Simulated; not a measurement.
# Na2Hf2O6, PBE with spin-orbit coupling: a self-consistent calculation at fixed positions

Program: an electronic-structure code (development build), plane waves with its own PAW datasets. The cell is a known structure type with other elements put in, at an estimated volume. It was generated, and needn't be a real material.

## Input

Lengths are in Å, energies in eV and positions fractional. Keys for the starting density, mixing and convergence are left out.

```yaml
crystal:
  lattice:
    - [2.706233, 4.687327, 0.0]
    - [-2.706233, 4.687327, 0.0]
    - [0.0, -3.124885, 5.279229]
  atoms:
    - { symbol: Na, position: [0.357, 0.357, 0.071] }
    - { symbol: Na, position: [0.643, 0.643, 0.929] }
    - { symbol: Hf, position: [0.1494, 0.1494, 0.4482] }
    - { symbol: Hf, position: [0.8506, 0.8506, 0.5518] }
    - { symbol: O, position: [0.545, 0.981, 0.717] }
    - { symbol: O, position: [0.191, 0.545, 0.717] }
    - { symbol: O, position: [0.981, 0.191, 0.717] }
    - { symbol: O, position: [0.455, 0.019, 0.283] }
    - { symbol: O, position: [0.809, 0.455, 0.283] }
    - { symbol: O, position: [0.019, 0.809, 0.283] }
kpoints:
  mp_grid: { grid: [4, 4, 4], shift: [0.0, 0.0, 0.5] }
magnetization:
  noncollinear: true
  spin_orbit: true
scf:
  occupations: { method: fermi_dirac }
hamiltonian:
  pseudopotentials: { kind: paw_fr }
  xc: pbe
basis:
  ecutwfc: 420
```

## Result

- Free energy: -37865.7386 eV per cell, -3786.5739 eV per atom (its zero depends on the PAW datasets)
- Energy extrapolated to zero smearing: -37865.5567 eV per cell
- Valence electrons: 106
- k-points at the start of the run: 12
- Spin: spinor wavefunctions, with every site's spin moment under 0.01 μB

Electrons near each atom are the smooth valence density's integral over a sphere (radii in Å: Na 1.40, Hf 1.40, O 0.95). The spheres may overlap, only waves up to 11 Å⁻¹ are summed, and the values aren't ionic charges.

| Atom | Electrons |
|---|---|
| Na 1 | 8.37 |
| Na 2 | 8.37 |
| Hf 3 | 24.77 |
| Hf 4 | 24.77 |
| O 5 | 5.70 |
| O 6 | 5.70 |
| O 7 | 5.70 |
| O 8 | 5.70 |
| O 9 | 5.70 |
| O 10 | 5.70 |

Long-wave Fourier components of the smooth valence density, as its integral over the cell times exp(-iG·r), in electrons:

| h k l | d, Å | Re | Im |
|---|---|---|---|
| 0 0 1 | 5.279 | -34.6 | 0.00 |
| 1 0 0 | 4.495 | 19.7 | 0.00 |
| 1 1 -1 | 4.495 | 19.7 | 0.00 |
| 0 1 0 | 4.495 | 19.7 | 0.00 |
| 1 0 -1 | 4.034 | -21.8 | 0.00 |
| 0 1 -1 | 4.034 | -21.8 | 0.00 |
| 1 1 0 | 4.034 | -21.8 | 0.00 |
| 0 1 1 | 3.025 | -36.6 | 0.00 |
| 1 0 1 | 3.025 | -36.6 | 0.00 |
| 1 1 -2 | 3.025 | -36.6 | 0.00 |
| 1 -1 0 | 2.706 | 34.4 | 0.00 |
| 2 1 -1 | 2.706 | 34.4 | 0.00 |
| 1 2 -1 | 2.706 | 34.4 | 0.00 |
| 0 0 2 | 2.640 | 10.8 | 0.00 |

A later search on this cell and these settings reached a state 4.4 meV per atom lower, so the state above isn't the ground state.
